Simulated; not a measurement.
# Lu2As2O8, a composed functional: a self-consistent calculation at fixed positions

Program: an electronic-structure code (development build), plane waves with its own PAW datasets. The cell is a slab in vacuum. It was generated, and needn't be a real material.

## Input

Lengths are in Å, energies in eV and positions fractional. Keys for the starting density, mixing and convergence are left out.

```yaml
crystal:
  lattice:
    - [5.813318, 0.0, 0.0]
    - [-0.103301, -9.916261, 0.0]
    - [0.0, 0.0, 19.36547211]
  atoms:
    - { symbol: Lu, position: [0.591409, 0.374338, 0.50483333] }
    - { symbol: Lu, position: [0.107367, 0.118559, 0.4967155] }
    - { symbol: As, position: [0.111947, 0.624747, 0.49706632] }
    - { symbol: As, position: [0.621456, 0.881998, 0.50661812] }
    - { symbol: O, position: [0.35604, 0.532969, 0.47807656] }
    - { symbol: O, position: [0.29133, 0.285121, 0.55892639] }
    - { symbol: O, position: [0.791981, 0.220644, 0.56107448] }
    - { symbol: O, position: [0.840506, 0.962583, 0.47668521] }
    - { symbol: O, position: [0.376716, 0.971491, 0.5234546] }
    - { symbol: O, position: [0.872957, 0.54402, 0.52248684] }
    - { symbol: O, position: [0.940426, 0.276745, 0.43892552] }
    - { symbol: O, position: [0.402274, 0.222586, 0.44049202] }
kpoints:
  mp_grid: { grid: [3, 2, 1], shift: [0.5, 0.0, 0.0] }
magnetization:
  spin_polarized: false
scf:
  occupations: { method: methfessel_paxton, width: 0.2407 }
  lower_state_search: "off"
hamiltonian:
  pseudopotentials: { kind: paw }
  xc: { exchange: { pbe: 0.78, slater: 0.22 }, correlation: lda }
efield:
  axis: 3
  dipole_correction: true
basis:
  ecutwfc: 420
```

## Result

- Free energy: -43785.3014 eV per cell, -3648.7751 eV per atom (its zero depends on the PAW datasets)
- Energy extrapolated to zero smearing: -43785.2782 eV per cell
- Valence electrons: 128
- k-points at the start of the run: 4
- Spin: not polarised

Electrons near each atom are the smooth valence density's integral over a sphere (radii in Å: Lu 1.40, As 1.40, O 0.95). The spheres may overlap, only waves up to 11 Å⁻¹ are summed, and the values aren't ionic charges.

| Atom | Electrons |
|---|---|
| Lu 1 | 22.92 |
| Lu 2 | 22.94 |
| As 3 | 15.03 |
| As 4 | 15.38 |
| O 5 | 5.72 |
| O 6 | 5.41 |
| O 7 | 5.39 |
| O 8 | 5.85 |
| O 9 | 5.73 |
| O 10 | 5.73 |
| O 11 | 5.37 |
| O 12 | 5.41 |

Long-wave Fourier components of the smooth valence density, as its integral over the cell times exp(-iG·r), in electrons:

| h k l | d, Å | Re | Im |
|---|---|---|---|
| 0 0 1 | 19.366 | -125 | 0.58 |
| 0 1 0 | 9.916 | 1.03 | -31.5 |
| 0 0 2 | 9.683 | 115 | -1.14 |
| 0 1 1 | 8.826 | -1.12 | 29.3 |
| 0 1 -1 | 8.826 | -0.92 | 29.9 |
| 0 1 2 | 6.928 | 1.15 | -23.7 |
| 0 1 -2 | 6.928 | 0.80 | -24.8 |
| 0 0 3 | 6.455 | -102 | 1.64 |
| 1 0 0 | 5.813 | -0.68 | -2.01 |
| 1 0 1 | 5.568 | -0.81 | 0.25 |
| 1 0 -1 | 5.568 | 2.26 | 3.67 |
| 0 1 3 | 5.410 | -1.13 | 16.0 |
| 0 1 -3 | 5.410 | -0.70 | 17.6 |
| 1 -1 0 | 5.038 | 11.3 | -4.95 |

This state isn't known to be the ground state.
